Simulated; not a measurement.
# MnPbO3, RPBE: a self-consistent calculation at fixed positions

Program: an electronic-structure code (development build), plane waves with its own PAW datasets. The cell is a known structure type with other elements put in, at an estimated volume. It was generated, and needn't be a real material.

## Input

Lengths are in Å, energies in eV and positions fractional. Keys for the starting density, mixing and convergence are left out.

```yaml
crystal:
  lattice:
    - [3.87062293, 0.0, 0.0]
    - [0.0, 3.87062293, 0.0]
    - [0.0, 0.0, 4.11941636]
  atoms:
    - { symbol: Mn, position: [0.0, 0.0, 0.0337] }
    - { symbol: Pb, position: [0.5, 0.5, 0.5] }
    - { symbol: O, position: [0.0, 0.0, 0.6088] }
    - { symbol: O, position: [0.5, 0.0, 0.1123] }
    - { symbol: O, position: [0.0, 0.5, 0.1123] }
kpoints:
  mp_grid: { grid: [5, 5, 5], shift: [0.5, 0.5, 0.5] }
magnetization:
  spin_polarized: false
scf:
  occupations: { method: fermi_dirac, width: 0.1032 }
  lower_state_search: "off"
hamiltonian:
  pseudopotentials: { kind: paw }
  xc: rpbe
basis:
  ecutwfc: 420
```

## Result

- Free energy: -17531.0671 eV per cell, -3506.2134 eV per atom (its zero depends on the PAW datasets)
- Energy extrapolated to zero smearing: -17530.9500 eV per cell
- Valence electrons: 47
- k-points at the start of the run: 18
- Spin: not polarised

Electrons near each atom are the smooth valence density's integral over a sphere (radii in Å: Mn 1.40, Pb 1.40, O 0.95). The spheres may overlap, only waves up to 11 Å⁻¹ are summed, and the values aren't ionic charges.

| Atom | Electrons |
|---|---|
| Mn 1 | 15.50 |
| Pb 2 | 11.82 |
| O 3 | 5.63 |
| O 4 | 5.64 |
| O 5 | 5.64 |

Long-wave Fourier components of the smooth valence density, as the integral over the cell of the density times exp(-iG·r), in electrons:

| h k l | d, Å | Re | Im |
|---|---|---|---|
| 0 0 1 | 4.119 | 5.95 | -5.91 |
| 0 1 0 | 3.871 | 7.44 | 0.00 |
| 1 0 0 | 3.871 | 7.44 | 0.00 |
| 0 1 1 | 2.821 | 13.3 | 0.64 |
| 0 1 -1 | 2.821 | 13.3 | -0.64 |
| 1 0 1 | 2.821 | 13.3 | 0.64 |
| 1 0 -1 | 2.821 | 13.3 | -0.64 |
| 1 1 0 | 2.737 | 12.2 | 0.00 |
| 1 -1 0 | 2.737 | 12.2 | 0.00 |
| 1 1 1 | 2.280 | -5.19 | 5.13 |
| 1 1 -1 | 2.280 | -5.19 | -5.13 |
| 1 -1 1 | 2.280 | -5.19 | 5.13 |
| 1 -1 -1 | 2.280 | -5.19 | -5.13 |
| 0 0 2 | 2.060 | 13.2 | -12.4 |

This state isn't known to be the ground state. Spin polarisation was switched off, and a magnetic state may lie much lower.
